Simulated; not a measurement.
# As2Co2Ba, a composed functional: a self-consistent calculation at fixed positions

Program: an electronic-structure code (development build), plane waves with its own PAW datasets. The cell is a known structure type with other elements put in, at an estimated volume. It was generated, and needn't be a real material.

## Input

Lengths are in Å, energies in eV and positions fractional. Keys for the starting density, mixing and convergence are left out.

```yaml
crystal:
  lattice:
    - [0.0, 3.923011, 0.0]
    - [3.923011, 0.0, 0.0]
    - [1.961506, 1.961506, -6.249379]
  atoms:
    - { symbol: As, position: [0.3523, 0.3523, 0.2954] }
    - { symbol: As, position: [0.6477, 0.6477, 0.7046] }
    - { symbol: Co, position: [0.75, 0.25, 0.5] }
    - { symbol: Co, position: [0.25, 0.75, 0.5] }
    - { symbol: Ba, position: [0.0, 0.0, 0.0] }
kpoints:
  mp_grid: { grid: [5, 5, 3], shift: [0.0, 0.0, 0.0] }
magnetization:
  spin_polarized: false
scf:
  occupations: { method: fermi_dirac, width: 0.0106 }
  lower_state_search: "off"
hamiltonian:
  pseudopotentials: { kind: paw }
  xc: { exchange: r2scan, correlation: pbe }
basis:
  ecutwfc: 500
```

## Result

- Free energy: -25956.7909 eV per cell, -5191.3582 eV per atom (its zero depends on the PAW datasets)
- Energy extrapolated to zero smearing: -25956.7897 eV per cell
- Valence electrons: 74
- k-points at the start of the run: 24
- Spin: not polarised

Electrons near each atom are the smooth valence density's integral over a sphere (radii in Å: As 1.40, Co 1.39, Ba 1.40). The spheres may overlap, only waves up to 11 Å⁻¹ are summed, and the values aren't ionic charges.

| Atom | Electrons |
|---|---|
| As 1 | 14.44 |
| As 2 | 14.44 |
| Co 3 | 16.92 |
| Co 4 | 16.92 |
| Ba 5 | 7.46 |

Long-wave Fourier components of the smooth valence density, as its integral over the cell times exp(-iG·r), in electrons:

| h k l | d, Å | Re | Im |
|---|---|---|---|
| 0 0 1 | 6.249 | -31.6 | 0.00 |
| 0 1 0 | 3.743 | -8.97 | 0.00 |
| 0 1 1 | 3.743 | -8.97 | 0.00 |
| 1 0 0 | 3.743 | -8.97 | 0.00 |
| 1 0 1 | 3.743 | -8.97 | 0.00 |
| 0 0 2 | 3.125 | 11.8 | 0.00 |
| 0 1 2 | 2.856 | 21.2 | 0.00 |
| 0 1 -1 | 2.856 | 21.2 | 0.00 |
| 1 0 2 | 2.856 | 21.2 | 0.00 |
| 1 0 -1 | 2.856 | 21.2 | 0.00 |
| 1 1 1 | 2.774 | -2.17 | 0.00 |
| 1 -1 0 | 2.774 | -2.16 | 0.00 |
| 1 1 0 | 2.535 | 20.3 | 0.00 |
| 1 1 2 | 2.535 | 20.3 | 0.00 |

This state isn't known to be the ground state.
